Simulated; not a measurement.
# Sr2PtBr, PBE: a self-consistent calculation at fixed positions

Program: an electronic-structure code (development build), plane waves with its own PAW datasets. The cell is a known structure type with other elements put in, then strained and with its atoms displaced. It was generated, and needn't be a real material.

## Input

Lengths are in Å, energies in eV and positions fractional. Keys for the starting density, mixing and convergence are left out.

```yaml
crystal:
  lattice:
    - [3.964907, 0.017717, -0.010059]
    - [-1.96711, 3.4705, -0.003846]
    - [-0.028849, -2.33854, 7.376309]
  atoms:
    - { symbol: Sr, position: [0.238693, 0.447869, 0.670579] }
    - { symbol: Sr, position: [0.796894, 0.546334, 0.333422] }
    - { symbol: Pt, position: [0.517766, 0.018736, 0.499792] }
    - { symbol: Br, position: [0.986491, 0.950612, 0.986863] }
kpoints:
  mp_grid: { grid: [5, 5, 3], shift: [0.5, 0.0, 0.0] }
magnetization:
  spin_polarized: false
scf:
  occupations: { method: methfessel_paxton, width: 0.0282 }
  lower_state_search: "off"
hamiltonian:
  pseudopotentials: { kind: paw }
  xc: pbe
basis:
  ecutwfc: 420
```

## Result

- Free energy: -22396.5130 eV per cell, -5599.1283 eV per atom (its zero depends on the PAW datasets)
- Energy extrapolated to zero smearing: -22396.5130 eV per cell
- Valence electrons: 45
- k-points at the start of the run: 38
- Spin: not polarised

Electrons near each atom are the smooth valence density's integral over a sphere (radii in Å: Sr 1.40, Pt 1.40, Br 1.40). The spheres may overlap, only waves up to 11 Å⁻¹ are summed, and the values aren't ionic charges.

| Atom | Electrons |
|---|---|
| Sr 1 | 8.44 |
| Sr 2 | 8.45 |
| Pt 3 | 17.49 |
| Br 4 | 6.10 |

Long-wave Fourier components of the smooth valence density, as its integral over the cell times exp(-iG·r), in electrons:

| h k l | d, Å | Re | Im |
|---|---|---|---|
| 0 0 1 | 7.370 | -18.8 | 0.60 |
| 0 0 2 | 3.685 | 10.9 | 0.85 |
| 0 1 -1 | 3.440 | -6.52 | 2.36 |
| 1 0 0 | 3.413 | -6.68 | 1.45 |
| 1 -1 0 | 3.392 | -7.38 | -1.04 |
| 0 1 0 | 3.314 | 5.20 | -0.52 |
| 1 0 -1 | 3.307 | 5.53 | -0.36 |
| 1 -1 1 | 3.276 | 5.72 | 0.96 |
| 0 1 -2 | 2.951 | 20.4 | -0.61 |
| 1 0 1 | 2.923 | 20.2 | -1.58 |
| 1 -1 -1 | 2.918 | 20.4 | -1.62 |
| 1 0 -2 | 2.733 | -1.44 | 0.42 |
| 0 1 1 | 2.728 | -1.66 | 2.09 |
| 1 -1 2 | 2.709 | -1.23 | -1.21 |

This state isn't known to be the ground state.
